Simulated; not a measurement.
# Cr2B4O10Cu2, PBE +U: a self-consistent calculation at fixed positions

Program: an electronic-structure code (development build), plane waves with its own PAW datasets. The cell is a known structure type with other elements put in, at an estimated volume. It was generated, and needn't be a real material.

## Input

Lengths are in Å, energies in eV and positions fractional. Keys for the starting density, mixing and convergence are left out.

```yaml
crystal:
  lattice:
    - [5.95379123, 0.0, 0.0]
    - [0.0, 8.41426461, 0.0]
    - [0.38993932, 0.0, -3.62480838]
  atoms:
    - { symbol: Cr, position: [0.0, 0.0, 0.0], spin: 3.0 }
    - { symbol: Cr, position: [0.5, 0.5, 0.0], spin: 3.0 }
    - { symbol: B, position: [0.1792, 0.3087, 0.6] }
    - { symbol: B, position: [0.6792, 0.8087, 0.6] }
    - { symbol: B, position: [0.3208, 0.8087, 0.4] }
    - { symbol: B, position: [0.8208, 0.3087, 0.4] }
    - { symbol: O, position: [0.0, 0.238, 0.5] }
    - { symbol: O, position: [0.5, 0.738, 0.5] }
    - { symbol: O, position: [0.3132, 0.2279, 0.757] }
    - { symbol: O, position: [0.8132, 0.7279, 0.757] }
    - { symbol: O, position: [0.1868, 0.7279, 0.243] }
    - { symbol: O, position: [0.6868, 0.2279, 0.243] }
    - { symbol: O, position: [0.2137, 0.4529, 0.535] }
    - { symbol: O, position: [0.7137, 0.9529, 0.535] }
    - { symbol: O, position: [0.2863, 0.9529, 0.465] }
    - { symbol: O, position: [0.7863, 0.4529, 0.465] }
    - { symbol: Cu, position: [0.0, 0.5898, 0.5], spin: -1.0 }
    - { symbol: Cu, position: [0.5, 0.0898, 0.5], spin: -1.0 }
kpoints:
  mp_grid: { grid: [3, 2, 5], shift: [0.5, 0.0, 0.5] }
magnetization:
  spin_polarized: true
scf:
  occupations: { method: cold, width: 0.1598 }
hamiltonian:
  pseudopotentials: { kind: paw }
  xc: pbe
  hubbard:
    projectors: all-electron-ortho-atomic
    sites:
      - { species: Cr, l: d, u_eff: 6.93 }
      - { species: Cu, l: d, u_eff: 4.66 }
basis:
  ecutwfc: 420
```

## Result

- Free energy: -26294.4918 eV per cell, -1460.8051 eV per atom (its zero depends on the PAW datasets)
- Energy extrapolated to zero smearing: -26294.4918 eV per cell
- Valence electrons: 138
- k-points at the start of the run: 16
- Spin: collinear
- Total spin moment of the cell: about 6.0 μB

Electrons near each atom are the smooth valence density's integral over a sphere (radii in Å: Cr 1.40, B 1.15, O 0.95, Cu 1.40). The spheres may overlap, only waves up to 11 Å⁻¹ are summed, and the values aren't ionic charges. The spin moments are the program's own, from other spheres that don't overlap.

| Atom | Electrons | Spin moment, μB |
|---|---|---|
| Cr 1 | 12.35 | 3.58 |
| Cr 2 | 12.35 | 3.58 |
| B 3 | 7.05 | 0.00 |
| B 4 | 7.05 | 0.00 |
| B 5 | 7.05 | 0.00 |
| B 6 | 7.05 | 0.00 |
| O 7 | 6.21 | 0.00 |
| O 8 | 6.21 | 0.00 |
| O 9 | 6.07 | -0.04 |
| O 10 | 6.07 | -0.04 |
| O 11 | 6.07 | -0.04 |
| O 12 | 6.07 | -0.04 |
| O 13 | 6.09 | -0.07 |
| O 14 | 6.09 | -0.07 |
| O 15 | 6.09 | -0.07 |
| O 16 | 6.09 | -0.07 |
| Cu 17 | 20.61 | -0.62 |
| Cu 18 | 20.61 | -0.62 |

Long-wave Fourier components of the smooth valence density, as its integral over the cell times exp(-iG·r), in electrons:

| h k l | d, Å | Re | Im |
|---|---|---|---|
| 1 1 0 | 4.841 | -11.7 | 11.0 |
| 1 -1 0 | 4.841 | -11.7 | -11.0 |
| 0 2 0 | 4.207 | 17.0 | -20.3 |
| 0 0 1 | 3.625 | -44.2 | 0.00 |
| 1 1 1 | 3.032 | 44.5 | -23.6 |
| 1 -1 1 | 3.032 | 44.5 | 23.6 |
| 2 0 0 | 2.960 | 24.3 | 0.00 |
| 1 1 -1 | 2.787 | 47.0 | 15.8 |
| 1 -1 -1 | 2.787 | 47.0 | -15.8 |
| 0 2 1 | 2.746 | 1.90 | 14.4 |
| 0 2 -1 | 2.746 | 1.90 | 14.4 |
| 1 3 0 | 2.535 | 19.3 | 26.5 |
| 1 -3 0 | 2.535 | 19.3 | -26.5 |
| 2 0 1 | 2.423 | -11.0 | 0.00 |

This state isn't known to be the ground state.
